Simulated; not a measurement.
# Ru4S8, a composed functional: a self-consistent calculation at fixed positions

Program: an electronic-structure code (development build), plane waves with its own PAW datasets. The cell is a slab in vacuum. It was generated, and needn't be a real material.

## Input

Lengths are in Å, energies in eV and positions fractional. Keys for the starting density, mixing and convergence are left out.

```yaml
crystal:
  lattice:
    - [5.69247, 0.0, 0.0]
    - [0.001608, -5.697438, 0.0]
    - [0.0, 0.0, 18.572366]
  atoms:
    - { symbol: Ru, position: [0.975965, 0.005925, 0.229319] }
    - { symbol: Ru, position: [0.497411, 0.483922, 0.232832] }
    - { symbol: Ru, position: [0.468283, 0.995593, 0.078786] }
    - { symbol: Ru, position: [0.000828, 0.498691, 0.073592] }
    - { symbol: S, position: [0.377275, 0.354867, 0.043189] }
    - { symbol: S, position: [0.154167, 0.856184, 0.106562] }
    - { symbol: S, position: [0.899704, 0.60892, 0.260765] }
    - { symbol: S, position: [0.603471, 0.126329, 0.204093] }
    - { symbol: S, position: [0.627015, 0.610957, 0.112718] }
    - { symbol: S, position: [0.887243, 0.107598, 0.033431] }
    - { symbol: S, position: [0.131262, 0.385514, 0.204557] }
    - { symbol: S, position: [0.373392, 0.878652, 0.264154] }
kpoints:
  mp_grid: { grid: [3, 3, 1], shift: [0.5, 0.0, 0.0] }
magnetization:
  spin_polarized: false
scf:
  occupations: { method: fermi_dirac, width: 0.0167 }
  lower_state_search: "off"
hamiltonian:
  pseudopotentials: { kind: paw }
  xc: { exchange: { slater: 0.27, rpbe: 0.73 }, correlation: vwn5 }
basis:
  ecutwfc: 420
```

## Result

- Free energy: -30815.8876 eV per cell, -2567.9906 eV per atom (its zero depends on the PAW datasets)
- Energy extrapolated to zero smearing: -30815.8876 eV per cell
- Valence electrons: 112
- k-points at the start of the run: 5
- Spin: not polarised

Electrons near each atom are the smooth valence density's integral over a sphere (radii in Å: Ru 1.40, S 1.32). The spheres may overlap, only waves up to 11 Å⁻¹ are summed, and the values aren't ionic charges.

| Atom | Electrons |
|---|---|
| Ru 1 | 15.22 |
| Ru 2 | 15.45 |
| Ru 3 | 15.55 |
| Ru 4 | 15.22 |
| S 5 | 5.46 |
| S 6 | 5.77 |
| S 7 | 5.50 |
| S 8 | 5.67 |
| S 9 | 5.41 |
| S 10 | 5.23 |
| S 11 | 5.65 |
| S 12 | 5.39 |

Long-wave Fourier components of the smooth valence density, as its integral over the cell times exp(-iG·r), in electrons:

| h k l | d, Å | Re | Im |
|---|---|---|---|
| 0 0 1 | 18.572 | 54.5 | -79.0 |
| 0 0 2 | 9.286 | -20.1 | -51.7 |
| 0 0 3 | 6.191 | -8.54 | -0.67 |
| 0 1 0 | 5.697 | -0.23 | -1.84 |
| 1 0 0 | 5.692 | -0.26 | -2.84 |
| 0 1 1 | 5.447 | 1.34 | -3.13 |
| 0 1 -1 | 5.447 | -0.61 | -4.22 |
| 1 0 1 | 5.443 | -0.62 | -1.78 |
| 1 0 -1 | 5.443 | 1.57 | -3.87 |
| 0 1 2 | 4.856 | -0.47 | -3.34 |
| 0 1 -2 | 4.856 | 1.93 | -3.01 |
| 1 0 2 | 4.853 | -1.15 | -1.65 |
| 1 0 -2 | 4.853 | 4.14 | -3.30 |
| 0 0 4 | 4.643 | 22.3 | -17.1 |

This state isn't known to be the ground state.
